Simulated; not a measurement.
# S4OIn2, PBEsol: a self-consistent calculation at fixed positions

Program: an electronic-structure code (development build), plane waves with its own PAW datasets. The cell is a known structure type with other elements put in, at an estimated volume. It was generated, and needn't be a real material.

## Input

Lengths are in Å, energies in eV and positions fractional. Keys for the starting density, mixing and convergence are left out.

```yaml
crystal:
  lattice:
    - [0.0, 5.30828, 0.0]
    - [5.30828, 0.0, 0.0]
    - [2.65414, 2.65414, -5.433527]
  atoms:
    - { symbol: S, position: [0.367, 0.407, 0.726] }
    - { symbol: S, position: [0.593, 0.093, 0.274] }
    - { symbol: S, position: [0.907, 0.867, 0.726] }
    - { symbol: S, position: [0.133, 0.633, 0.274] }
    - { symbol: O, position: [0.0, 0.0, 0.0] }
    - { symbol: In, position: [0.75, 0.25, 0.5] }
    - { symbol: In, position: [0.5, 0.5, 0.0] }
kpoints:
  mp_grid: { grid: [4, 4, 4], shift: [0.0, 0.0, 0.0] }
magnetization:
  spin_polarized: false
scf:
  occupations: { method: fermi_dirac }
  lower_state_search: "off"
hamiltonian:
  pseudopotentials: { kind: paw }
  xc: pbesol
basis:
  ecutwfc: 420
```

## Result

- Free energy: -15147.6842 eV per cell, -2163.9549 eV per atom (its zero depends on the PAW datasets)
- Energy extrapolated to zero smearing: -15147.5816 eV per cell
- Valence electrons: 56
- k-points at the start of the run: 14
- Spin: not polarised

Electrons near each atom are the smooth valence density's integral over a sphere (radii in Å: S 1.32, O 0.95, In 1.40). The spheres may overlap, only waves up to 11 Å⁻¹ are summed, and the values aren't ionic charges.

| Atom | Electrons |
|---|---|
| S 1 | 5.23 |
| S 2 | 5.23 |
| S 3 | 5.23 |
| S 4 | 5.23 |
| O 5 | 5.22 |
| In 6 | 11.79 |
| In 7 | 11.72 |

Long-wave Fourier components of the smooth valence density, as its integral over the cell times exp(-iG·r), in electrons:

| h k l | d, Å | Re | Im |
|---|---|---|---|
| 0 0 1 | 5.434 | 2.62 | 0.00 |
| 0 1 0 | 4.770 | -4.78 | -8.39 |
| 0 1 1 | 4.770 | -4.78 | 8.39 |
| 1 0 0 | 4.770 | -4.78 | 8.39 |
| 1 0 1 | 4.770 | -4.78 | -8.39 |
| 1 1 1 | 3.753 | 4.58 | 0.00 |
| 1 -1 0 | 3.753 | 4.58 | 0.00 |
| 1 1 0 | 3.088 | 19.9 | 10.6 |
| 1 1 2 | 3.088 | 19.9 | -10.6 |
| 1 -1 1 | 3.088 | 19.9 | 10.6 |
| 1 -1 -1 | 3.088 | 19.9 | -10.6 |
| 0 1 2 | 2.992 | -3.15 | -8.09 |
| 0 1 -1 | 2.992 | -3.15 | 8.09 |
| 1 0 2 | 2.992 | -3.15 | 8.09 |

This state isn't known to be the ground state.
